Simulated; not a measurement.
# Rb2Ba2S2, a composed functional: a self-consistent calculation at fixed positions

Program: an electronic-structure code (development build), plane waves with its own PAW datasets. The cell is a known structure type with other elements put in, at an estimated volume. It was generated, and needn't be a real material.

## Input

Lengths are in Å, energies in eV and positions fractional. Keys for the starting density, mixing and convergence are left out.

```yaml
crystal:
  lattice:
    - [3.598028, 4.400119, 0.0]
    - [3.598028, -4.400119, 0.0]
    - [0.0, 0.0, -7.149448]
  atoms:
    - { symbol: Rb, position: [0.3753, 0.6247, 0.75] }
    - { symbol: Rb, position: [0.6247, 0.3753, 0.25] }
    - { symbol: Ba, position: [0.0, 0.0, 0.0] }
    - { symbol: Ba, position: [0.0, 0.0, 0.5] }
    - { symbol: S, position: [0.8, 0.2, 0.75] }
    - { symbol: S, position: [0.2, 0.8, 0.25] }
kpoints:
  mp_grid: { grid: [3, 3, 3], shift: [0.0, 0.0, 0.5] }
magnetization:
  spin_polarized: false
scf:
  occupations: { method: cold, width: 0.0746 }
  lower_state_search: "off"
hamiltonian:
  pseudopotentials: { kind: paw }
  xc:
    exchange: { pbe: { weight: 1.0, kappa: 0.75, mu: 0.2402 } }
    correlation: pbe
basis:
  ecutwfc: 420
```

## Result

- Free energy: -20304.3187 eV per cell, -3384.0531 eV per atom (its zero depends on the PAW datasets)
- Energy extrapolated to zero smearing: -20304.3176 eV per cell
- Valence electrons: 50
- k-points at the start of the run: 8
- Spin: not polarised

Electrons near each atom are the smooth valence density's integral over a sphere (radii in Å: Rb 1.40, Ba 1.40, S 1.32). The spheres may overlap, only waves up to 11 Å⁻¹ are summed, and the values aren't ionic charges.

| Atom | Electrons |
|---|---|
| Rb 1 | 7.46 |
| Rb 2 | 7.46 |
| Ba 3 | 7.66 |
| Ba 4 | 7.66 |
| S 5 | 5.52 |
| S 6 | 5.52 |

Long-wave Fourier components of the smooth valence density, as its integral over the cell times exp(-iG·r), in electrons:

| h k l | d, Å | Re | Im |
|---|---|---|---|
| 0 1 0 | 5.571 | 7.49 | 0.00 |
| 1 0 0 | 5.571 | 7.49 | 0.00 |
| 1 -1 0 | 4.400 | 4.54 | 0.00 |
| 0 1 1 | 4.394 | -0.12 | 0.00 |
| 0 1 -1 | 4.394 | 0.12 | 0.00 |
| 1 0 1 | 4.394 | 0.12 | 0.00 |
| 1 0 -1 | 4.394 | -0.12 | 0.00 |
| 1 -1 1 | 3.747 | -14.9 | 0.00 |
| 1 -1 -1 | 3.747 | 14.9 | 0.00 |
| 1 1 0 | 3.598 | 26.7 | 0.00 |
| 0 0 2 | 3.575 | -8.31 | 0.00 |
| 0 1 2 | 3.009 | 11.0 | 0.00 |
| 0 1 -2 | 3.009 | 11.0 | 0.00 |
| 1 0 2 | 3.009 | 11.0 | 0.00 |

This state isn't known to be the ground state.
